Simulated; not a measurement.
# Al2Zn2Cd, a composed functional: a self-consistent calculation at fixed positions

Program: an electronic-structure code (development build), plane waves with its own PAW datasets. The cell is a known structure type with other elements put in, then strained and with its atoms displaced. It was generated, and needn't be a real material.

## Input

Lengths are in Å, energies in eV and positions fractional. Keys for the starting density, mixing and convergence are left out.

```yaml
crystal:
  lattice:
    - [3.968822, -0.084906, -0.093902]
    - [-2.057942, 3.325773, 0.066751]
    - [-0.16175, 0.039382, 6.402234]
  atoms:
    - { symbol: Al, position: [0.306925, 0.649149, 0.370146] }
    - { symbol: Al, position: [0.649556, 0.36913, 0.626537] }
    - { symbol: Zn, position: [0.355118, 0.690153, 0.744963] }
    - { symbol: Zn, position: [0.608103, 0.262075, 0.218404] }
    - { symbol: Cd, position: [0.997153, 0.019886, 0.016154] }
kpoints:
  mp_grid: { grid: [5, 6, 3], shift: [0.0, 0.5, 0.0] }
magnetization:
  spin_polarized: false
scf:
  occupations: { method: cold, width: 0.0217 }
  lower_state_search: "off"
hamiltonian:
  pseudopotentials: { kind: paw }
  xc:
    exchange: { pbe: { weight: 1.0, kappa: 0.89, mu: 0.2768 } }
    correlation: lyp
basis:
  ecutwfc: 420
```

## Result

- Free energy: -16080.3036 eV per cell, -3216.0607 eV per atom (its zero depends on the PAW datasets)
- Energy extrapolated to zero smearing: -16080.3036 eV per cell
- Valence electrons: 50
- k-points at the start of the run: 45
- Spin: not polarised

Electrons near each atom are the smooth valence density's integral over a sphere (radii in Å: Al 1.40, Zn 1.40, Cd 1.40). The spheres may overlap, only waves up to 11 Å⁻¹ are summed, and the values aren't ionic charges.

| Atom | Electrons |
|---|---|
| Al 1 | 2.40 |
| Al 2 | 2.37 |
| Zn 3 | 11.73 |
| Zn 4 | 11.78 |
| Cd 5 | 18.94 |

Long-wave Fourier components of the smooth valence density, as its integral over the cell times exp(-iG·r), in electrons:

| h k l | d, Å | Re | Im |
|---|---|---|---|
| 0 0 1 | 6.396 | 16.8 | -1.65 |
| 1 -1 0 | 3.459 | 4.07 | 2.31 |
| 1 0 0 | 3.329 | 1.17 | -1.30 |
| 0 1 0 | 3.281 | 9.29 | -2.32 |
| 0 0 2 | 3.198 | -3.15 | -6.81 |
| 1 -1 -1 | 3.105 | 26.4 | 1.17 |
| 1 0 -1 | 2.997 | 1.41 | 1.73 |
| 1 -1 1 | 2.983 | -0.51 | -0.43 |
| 0 1 1 | 2.932 | -2.03 | -7.39 |
| 1 0 1 | 2.911 | 23.5 | 1.34 |
| 0 1 -1 | 2.907 | 28.9 | 0.27 |
| 1 -1 -2 | 2.406 | 20.2 | 1.31 |
| 1 0 -2 | 2.348 | 18.9 | 1.45 |
| 0 1 2 | 2.302 | 10.9 | -3.15 |

This state isn't known to be the ground state.
